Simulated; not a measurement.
# ZrNi, HSE06: a self-consistent calculation at fixed positions

Program: an electronic-structure code (development build), plane waves with its own PAW datasets. The cell is a known structure type with other elements put in, then strained and with its atoms displaced. It was generated, and needn't be a real material.

## Input

Lengths are in Å, energies in eV and positions fractional. Keys for the starting density, mixing and convergence are left out.

```yaml
crystal:
  lattice:
    - [3.224571, -0.003688, 0.015448]
    - [-0.003688, 3.190978, 0.029646]
    - [0.015448, 0.029646, 3.163462]
  atoms:
    - { symbol: Zr, position: [0.475409, 0.492541, 0.500609] }
    - { symbol: Ni, position: [0.968496, 0.979543, 0.011786], spin: 2.0 }
kpoints:
  mp_grid: { grid: [6, 6, 6], shift: [0, 0, 0] }
magnetization:
  spin_polarized: true
scf:
  occupations: { method: fermi_dirac, width: 0.0115 }
hamiltonian:
  pseudopotentials: { kind: paw }
  xc: hse06
basis:
  ecutwfc: 420
```

## Result

- Free energy: -10024.4438 eV per cell, -5012.2219 eV per atom (its zero depends on the PAW datasets)
- Energy extrapolated to zero smearing: -10024.4437 eV per cell
- Valence electrons: 30
- k-points at the start of the run: 112
- Spin: collinear
- Total spin moment of the cell: about 1.6 μB

Electrons near each atom are the smooth valence density's integral over a sphere (radii in Å: Zr 1.40, Ni 1.38). The spheres may overlap, only waves up to 11 Å⁻¹ are summed, and the values aren't ionic charges. The spin moments are the program's own, from other spheres that don't overlap.

| Atom | Electrons | Spin moment, μB |
|---|---|---|
| Zr 1 | 10.08 | 0.35 |
| Ni 2 | 17.75 | 1.04 |

Long-wave Fourier components of the smooth valence density, as the integral over the cell of the density times exp(-iG·r), in electrons:

| h k l | d, Å | Re | Im |
|---|---|---|---|
| 1 0 0 | 3.224 | 7.49 | 1.79 |
| 0 1 0 | 3.191 | 7.62 | 1.51 |
| 0 0 1 | 3.163 | 7.70 | -1.02 |
| 1 -1 0 | 2.271 | 15.4 | 1.22 |
| 1 0 1 | 2.269 | 15.3 | 2.01 |
| 0 1 1 | 2.268 | 15.4 | 0.80 |
| 1 1 0 | 2.265 | 14.7 | 4.47 |
| 1 0 -1 | 2.247 | 14.8 | 3.68 |
| 0 1 -1 | 2.225 | 14.9 | 2.49 |
| 1 1 1 | 1.859 | 6.79 | 1.90 |
| 1 -1 -1 | 1.850 | 6.95 | 1.09 |
| 1 -1 1 | 1.839 | 7.03 | -0.32 |
| 1 1 -1 | 1.824 | 6.29 | 3.21 |
| 2 0 0 | 1.612 | 9.55 | 3.82 |

This state isn't known to be the ground state.
